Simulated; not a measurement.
# K2Ni2C2, PBEsol with spin-orbit coupling: a self-consistent calculation at fixed positions

Program: an electronic-structure code (development build), plane waves with its own PAW datasets. The cell is a known structure type with other elements put in, then strained and with its atoms displaced. It was generated, and needn't be a real material.

## Input

Lengths are in Å, energies in eV and positions fractional. Keys for the starting density, mixing and convergence are left out.

```yaml
crystal:
  lattice:
    - [4.136843, 0.110339, -0.012733]
    - [-1.972865, 3.514068, 0.022391]
    - [-0.02945, 0.042793, 9.461242]
  atoms:
    - { symbol: K, position: [0.990385, 0.9898, 0.001436] }
    - { symbol: K, position: [0.019295, 0.003424, 0.496321] }
    - { symbol: Ni, position: [0.332546, 0.673161, 0.739785], spin: 2, spin_axis: [-0.00311, 0.00452, 0.99998] }
    - { symbol: Ni, position: [0.650415, 0.344123, 0.247632], spin: -2, spin_axis: [-0.00311, 0.00452, 0.99998] }
    - { symbol: C, position: [0.348999, 0.673636, 0.259217] }
    - { symbol: C, position: [0.655971, 0.330095, 0.755029] }
kpoints:
  mp_grid: { grid: [5, 5, 2], shift: [0.5, 0.5, 0.5] }
magnetization:
  noncollinear: true
  spin_orbit: true
scf:
  occupations: { method: gaussian, width: 0.0174 }
hamiltonian:
  pseudopotentials: { kind: paw_fr }
  xc: pbesol
basis:
  ecutwfc: 420
```

## Result

- Free energy: -15126.1170 eV per cell, -2521.0195 eV per atom (its zero depends on the PAW datasets)
- Energy extrapolated to zero smearing: -15126.1167 eV per cell
- Valence electrons: 62
- k-points at the start of the run: 50
- Spin: spinor wavefunctions
- Total spin moment of the cell: about (0.0, 0.0, 0.0) μB

Electrons near each atom are the smooth valence density's integral over a sphere (radii in Å: K 1.40, Ni 1.38, C 1.06). The spheres may overlap, only waves up to 11 Å⁻¹ are summed, and the values aren't ionic charges. The spin moments are the program's own, under a smooth weight round each atom that overlaps its neighbours', so an atom can show some of a neighbour's spin and they needn't add up to the total.

| Atom | Electrons | Spin moment (x, y, z), μB |
|---|---|---|
| K 1 | 7.81 | 0.00, 0.00, 0.00 |
| K 2 | 7.83 | 0.00, 0.00, 0.00 |
| Ni 3 | 17.10 | 0.00, 0.00, 0.02 |
| Ni 4 | 17.14 | 0.00, 0.00, -0.02 |
| C 5 | 3.14 | 0.00, 0.00, -0.04 |
| C 6 | 3.13 | 0.00, 0.00, 0.04 |

Long-wave Fourier components of the smooth valence density, as its integral over the cell times exp(-iG·r), in electrons:

| h k l | d, Å | Re | Im |
|---|---|---|---|
| 0 0 1 | 9.461 | -0.96 | -0.30 |
| 0 0 2 | 4.730 | -24.6 | -1.72 |
| 1 0 0 | 3.661 | -7.31 | -1.17 |
| 0 1 0 | 3.565 | -5.83 | 1.10 |
| 1 -1 0 | 3.495 | -3.75 | -1.97 |
| 1 0 -1 | 3.416 | -19.4 | 0.98 |
| 1 0 1 | 3.413 | 20.2 | 3.38 |
| 0 1 1 | 3.346 | -19.6 | 0.41 |
| 0 1 -1 | 3.326 | 20.2 | -1.83 |
| 1 -1 -1 | 3.289 | 21.2 | 2.28 |
| 1 -1 1 | 3.268 | -20.3 | -3.54 |
| 0 0 3 | 3.154 | 2.22 | -0.29 |
| 1 0 -2 | 2.897 | 27.5 | -0.66 |
| 1 0 2 | 2.894 | 25.4 | 1.36 |

This state isn't known to be the ground state.
